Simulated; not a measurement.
# Tl2Tb2P2S6, r2SCAN: a self-consistent calculation at fixed positions

Program: an electronic-structure code (development build), plane waves with its own PAW datasets. The cell is a known structure type with other elements put in, at an estimated volume. It was generated, and needn't be a real material.

## Input

Lengths are in Å, energies in eV and positions fractional. Keys for the starting density, mixing and convergence are left out.

```yaml
crystal:
  lattice:
    - [6.028283, 3.530045, 0.0]
    - [6.028283, -3.530045, 0.0]
    - [-1.907622, -3.530045, -7.086266]
  atoms:
    - { symbol: Tl, position: [0.0527, 0.28499, 0.76771] }
    - { symbol: Tl, position: [0.9473, 0.71501, 0.23229] }
    - { symbol: Tb, position: [0.2386, 0.7614, 0.0] }
    - { symbol: Tb, position: [0.7614, 0.2386, 0.0] }
    - { symbol: P, position: [0.3787, 0.0303, 0.3484] }
    - { symbol: P, position: [0.6213, 0.9697, 0.6516] }
    - { symbol: S, position: [0.42261, 0.2355, 0.18711] }
    - { symbol: S, position: [0.57739, 0.7645, 0.81289] }
    - { symbol: S, position: [0.99352, 0.80697, 0.67271] }
    - { symbol: S, position: [0.52032, 0.67919, 0.32729] }
    - { symbol: S, position: [0.00648, 0.19303, 0.32729] }
    - { symbol: S, position: [0.47968, 0.32081, 0.67271] }
kpoints:
  mp_grid: { grid: [4, 3, 3], shift: [0.0, 0.5, 0.0] }
magnetization:
  spin_polarized: false
scf:
  occupations: { method: fermi_dirac, width: 0.095 }
  lower_state_search: standard
hamiltonian:
  pseudopotentials: { kind: paw }
  xc: r2scan
basis:
  ecutwfc: 500
```

## Result

- Free energy: -49777.8921 eV per cell, -4148.1577 eV per atom (its zero depends on the PAW datasets)
- Energy extrapolated to zero smearing: -49777.7113 eV per cell
- Valence electrons: 110
- k-points at the start of the run: 19
- Spin: not polarised

Electrons near each atom are the smooth valence density's integral over a sphere (radii in Å: Tl 1.40, Tb 1.40, P 1.39, S 1.32). The spheres may overlap, only waves up to 11 Å⁻¹ are summed, and the values aren't ionic charges.

| Atom | Electrons |
|---|---|
| Tl 1 | 11.15 |
| Tl 2 | 11.15 |
| Tb 3 | 17.07 |
| Tb 4 | 17.07 |
| P 5 | 4.97 |
| P 6 | 4.97 |
| S 7 | 5.32 |
| S 8 | 5.32 |
| S 9 | 5.45 |
| S 10 | 5.45 |
| S 11 | 5.45 |
| S 12 | 5.45 |

Long-wave Fourier components of the smooth valence density, as its integral over the cell times exp(-iG·r), in electrons:

| h k l | d, Å | Re | Im |
|---|---|---|---|
| 0 0 1 | 7.086 | 25.9 | 0.00 |
| 0 1 0 | 5.845 | 5.04 | 0.00 |
| 1 0 -1 | 5.845 | 5.04 | 0.00 |
| 1 1 0 | 5.821 | 15.8 | 0.00 |
| 1 0 0 | 5.302 | 8.62 | 0.00 |
| 0 1 1 | 5.302 | 8.61 | 0.00 |
| 1 1 -1 | 5.211 | 22.8 | 0.00 |
| 1 1 1 | 4.015 | 31.1 | 0.00 |
| 0 1 -1 | 3.991 | -9.87 | 0.00 |
| 1 0 -2 | 3.991 | -9.88 | 0.00 |
| 0 0 2 | 3.543 | -3.64 | 0.00 |
| 1 -1 -1 | 3.530 | -11.8 | 0.00 |
| 1 0 1 | 3.499 | 3.52 | 0.00 |
| 0 1 2 | 3.499 | 3.52 | 0.00 |

This state isn't known to be the ground state.
